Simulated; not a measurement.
# Ag4CdHo, PBE: a self-consistent calculation at fixed positions

Program: an electronic-structure code (development build), plane waves with its own PAW datasets. The cell is a known structure type with other elements put in, then strained and with its atoms displaced. It was generated, and needn't be a real material.

## Input

Lengths are in Å, energies in eV and positions fractional. Keys for the starting density, mixing and convergence are left out.

```yaml
crystal:
  lattice:
    - [-0.000623, 3.947829, 3.948258]
    - [3.943417, 0.000705, 3.946931]
    - [3.945301, 3.948385, -0.001179]
  atoms:
    - { symbol: Ag, position: [0.337675, 0.352808, 0.386424] }
    - { symbol: Ag, position: [0.945963, 0.340429, 0.368501] }
    - { symbol: Ag, position: [0.404602, 0.357339, 0.891441] }
    - { symbol: Ag, position: [0.42848, 0.839727, 0.331387] }
    - { symbol: Cd, position: [0.016112, 0.029145, 0.981965] }
    - { symbol: Ho, position: [0.780412, 0.720354, 0.770248] }
kpoints:
  mp_grid: { grid: [4, 4, 4], shift: [0.0, 0.0, 0.0] }
magnetization:
  spin_polarized: false
scf:
  occupations: { method: fermi_dirac }
  lower_state_search: "off"
hamiltonian:
  pseudopotentials: { kind: paw }
  xc: pbe
basis:
  ecutwfc: 420
```

## Result

- Free energy: -49933.5396 eV per cell, -8322.2566 eV per atom (its zero depends on the PAW datasets)
- Energy extrapolated to zero smearing: -49933.1417 eV per cell
- Valence electrons: 117
- k-points at the start of the run: 36
- Spin: not polarised

Electrons near each atom are the smooth valence density's integral over a sphere (radii in Å: Ag 1.40, Cd 1.40, Ho 1.40). The spheres may overlap, only waves up to 11 Å⁻¹ are summed, and the values aren't ionic charges.

| Atom | Electrons |
|---|---|
| Ag 1 | 18.34 |
| Ag 2 | 18.34 |
| Ag 3 | 18.18 |
| Ag 4 | 18.13 |
| Cd 5 | 18.68 |
| Ho 6 | 18.88 |

Long-wave Fourier components of the smooth valence density, as its integral over the cell times exp(-iG·r), in electrons:

| h k l | d, Å | Re | Im |
|---|---|---|---|
| 0 0 1 | 4.559 | 0.57 | -7.10 |
| 1 0 0 | 4.558 | -0.88 | -9.03 |
| 1 1 1 | 4.557 | -2.54 | 8.33 |
| 0 1 0 | 4.556 | -6.23 | -11.3 |
| 1 1 0 | 3.948 | -10.2 | -4.92 |
| 1 0 1 | 3.948 | -10.9 | 6.77 |
| 0 1 1 | 3.945 | 2.25 | -0.77 |
| 2 1 1 | 2.792 | 27.6 | -12.9 |
| 0 1 -1 | 2.792 | 24.3 | 2.94 |
| 1 0 -1 | 2.791 | 24.1 | -0.22 |
| 1 1 2 | 2.791 | 24.8 | -0.17 |
| 1 -1 0 | 2.790 | 28.5 | 7.59 |
| 1 2 1 | 2.790 | 26.8 | -13.7 |
| 1 1 -1 | 2.381 | 30.9 | 13.8 |

This state isn't known to be the ground state.
